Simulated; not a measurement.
# La3Sn7Co2, r2SCAN: a self-consistent calculation at fixed positions

Program: an electronic-structure code (development build), plane waves with its own PAW datasets. The cell matches entry 1524263 of the Crystallography Open Database, at 0.995 times its volume per atom.

## Input

Lengths are in Å, energies in eV and positions fractional. Keys for the starting density, mixing and convergence are left out.

```yaml
crystal:
  lattice:
    - [4.582018, 0.0, 0.0]
    - [2.291009, -13.776002, 0.0]
    - [0.0, 0.0, -4.592001]
  atoms:
    - { symbol: La, position: [0.1845, 0.631, 0.0] }
    - { symbol: La, position: [0.8155, 0.369, 0.0] }
    - { symbol: Sn, position: [0.0907, 0.8186, 0.5] }
    - { symbol: Sn, position: [0.9093, 0.1814, 0.5] }
    - { symbol: La, position: [0.5, 0.0, 0.5] }
    - { symbol: Sn, position: [0.0, 0.0, 0.0] }
    - { symbol: Sn, position: [0.2822, 0.4356, 0.5] }
    - { symbol: Sn, position: [0.7178, 0.5644, 0.5] }
    - { symbol: Sn, position: [0.4095, 0.181, 0.0] }
    - { symbol: Sn, position: [0.5905, 0.819, 0.0] }
    - { symbol: Co, position: [0.3717, 0.2566, 0.5] }
    - { symbol: Co, position: [0.6283, 0.7434, 0.5] }
kpoints:
  mp_grid: { grid: [4, 2, 4], shift: [0.0, 0.0, 0.5] }
magnetization:
  spin_polarized: false
scf:
  occupations: { method: fermi_dirac, width: 0.05 }
  lower_state_search: "off"
hamiltonian:
  pseudopotentials: { kind: paw }
  xc: r2scan
basis:
  ecutwfc: 500
```

## Result

- Free energy: -71334.1681 eV per cell, -5944.5140 eV per atom (its zero depends on the PAW datasets)
- Energy extrapolated to zero smearing: -71334.1278 eV per cell
- Valence electrons: 165
- k-points at the start of the run: 12
- Spin: not polarised

Electrons near each atom are the smooth valence density's integral over a sphere (radii in Å: La 1.40, Sn 1.40, Co 1.39). The spheres may overlap, only waves up to 11 Å⁻¹ are summed, and the values aren't ionic charges.

| Atom | Electrons |
|---|---|
| La 1 | 8.17 |
| La 2 | 8.17 |
| Sn 3 | 12.39 |
| Sn 4 | 12.39 |
| La 5 | 8.26 |
| Sn 6 | 12.26 |
| Sn 7 | 12.44 |
| Sn 8 | 12.44 |
| Sn 9 | 12.38 |
| Sn 10 | 12.38 |
| Co 11 | 16.92 |
| Co 12 | 16.92 |

Long-wave Fourier components of the smooth valence density, as its integral over the cell times exp(-iG·r), in electrons:

| h k l | d, Å | Re | Im |
|---|---|---|---|
| 0 1 0 | 13.776 | 6.23 | 0.00 |
| 0 2 0 | 6.888 | -27.1 | 0.00 |
| 0 0 1 | 4.592 | -33.9 | 0.00 |
| 0 3 0 | 4.592 | -17.1 | 0.00 |
| 1 0 0 | 4.520 | -15.6 | 0.00 |
| 1 1 0 | 4.520 | -15.6 | 0.00 |
| 0 1 1 | 4.356 | 15.9 | 0.00 |
| 0 1 -1 | 4.356 | 15.9 | 0.00 |
| 1 2 0 | 4.100 | 26.0 | 0.00 |
| 1 -1 0 | 4.100 | 26.0 | 0.00 |
| 0 2 1 | 3.821 | 18.0 | 0.00 |
| 0 2 -1 | 3.821 | 18.0 | 0.00 |
| 1 3 0 | 3.523 | 14.5 | 0.00 |
| 1 -2 0 | 3.523 | 14.5 | 0.00 |

This state isn't known to be the ground state.
